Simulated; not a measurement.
# Sr6F6Cl6, PBE: a self-consistent calculation at fixed positions

Program: an electronic-structure code (development build), plane waves with its own PAW datasets. The cell is a slab in vacuum. It was generated, and needn't be a real material.

## Input

Lengths are in Å, energies in eV and positions fractional. Keys for the starting density, mixing and convergence are left out.

```yaml
crystal:
  lattice:
    - [7.124516, 0.0, 0.0]
    - [0.001778, -4.232442, 0.0]
    - [0.0, 0.0, 20.67526]
  atoms:
    - { symbol: Sr, position: [0.191289, 0.266841, 0.157774] }
    - { symbol: Sr, position: [0.192817, 0.257105, 0.357594] }
    - { symbol: Sr, position: [0.190797, 0.255308, 0.555704] }
    - { symbol: Sr, position: [0.791377, 0.77958, 0.046712] }
    - { symbol: Sr, position: [0.780508, 0.787614, 0.267958] }
    - { symbol: Sr, position: [0.826045, 0.76058, 0.457409] }
    - { symbol: F, position: [0.007714, 0.256168, 0.050664] }
    - { symbol: F, position: [0.026914, 0.220129, 0.255387] }
    - { symbol: F, position: [0.989015, 0.234099, 0.462125] }
    - { symbol: F, position: [0.981892, 0.72248, 0.146468] }
    - { symbol: F, position: [0.029427, 0.770925, 0.355915] }
    - { symbol: F, position: [0.983241, 0.750964, 0.564154] }
    - { symbol: Cl, position: [0.643732, 0.263666, 0.15235] }
    - { symbol: Cl, position: [0.617175, 0.23164, 0.357193] }
    - { symbol: Cl, position: [0.660504, 0.247468, 0.55955] }
    - { symbol: Cl, position: [0.37362, 0.756326, 0.055366] }
    - { symbol: Cl, position: [0.377672, 0.709695, 0.261226] }
    - { symbol: Cl, position: [0.345762, 0.740885, 0.456871] }
kpoints:
  mp_grid: { grid: [3, 4, 1], shift: [0.5, 0.5, 0.0] }
magnetization:
  spin_polarized: false
scf:
  occupations: { method: fermi_dirac }
  lower_state_search: "off"
hamiltonian:
  pseudopotentials: { kind: paw }
  xc: pbe
basis:
  ecutwfc: 420
```

## Result

- Free energy: -32630.3148 eV per cell, -1812.7953 eV per atom (its zero depends on the PAW datasets)
- Energy extrapolated to zero smearing: -32630.3148 eV per cell
- Valence electrons: 144
- k-points at the start of the run: 6
- Spin: not polarised

Electrons near each atom are the smooth valence density's integral over a sphere (radii in Å: Sr 1.40, F 0.96, Cl 1.28). The spheres may overlap, only waves up to 11 Å⁻¹ are summed, and the values aren't ionic charges.

| Atom | Electrons |
|---|---|
| Sr 1 | 7.99 |
| Sr 2 | 8.04 |
| Sr 3 | 7.94 |
| Sr 4 | 7.94 |
| Sr 5 | 7.96 |
| Sr 6 | 8.02 |
| F 7 | 6.67 |
| F 8 | 6.72 |
| F 9 | 6.74 |
| F 10 | 6.70 |
| F 11 | 6.73 |
| F 12 | 6.68 |
| Cl 13 | 6.21 |
| Cl 14 | 6.25 |
| Cl 15 | 6.19 |
| Cl 16 | 6.20 |
| Cl 17 | 6.25 |
| Cl 18 | 6.23 |

Long-wave Fourier components of the smooth valence density, as its integral over the cell times exp(-iG·r), in electrons:

| h k l | d, Å | Re | Im |
|---|---|---|---|
| 0 0 1 | 20.675 | -25.4 | -66.4 |
| 0 0 2 | 10.338 | 19.5 | -13.6 |
| 1 0 0 | 7.125 | 32.3 | -0.04 |
| 0 0 3 | 6.892 | -8.71 | -7.28 |
| 1 0 1 | 6.736 | -9.41 | -9.67 |
| 1 0 -1 | 6.736 | -6.48 | 15.8 |
| 1 0 2 | 5.866 | 9.39 | -1.15 |
| 1 0 -2 | 5.866 | 5.96 | 7.37 |
| 0 0 4 | 5.169 | 3.13 | -23.3 |
| 1 0 3 | 4.953 | -4.31 | -1.48 |
| 1 0 -3 | 4.953 | -5.59 | 2.94 |
| 0 1 0 | 4.232 | 2.14 | -0.38 |
| 1 0 4 | 4.184 | 1.36 | 2.02 |
| 1 0 -4 | 4.184 | -0.27 | 10.7 |

This state isn't known to be the ground state.
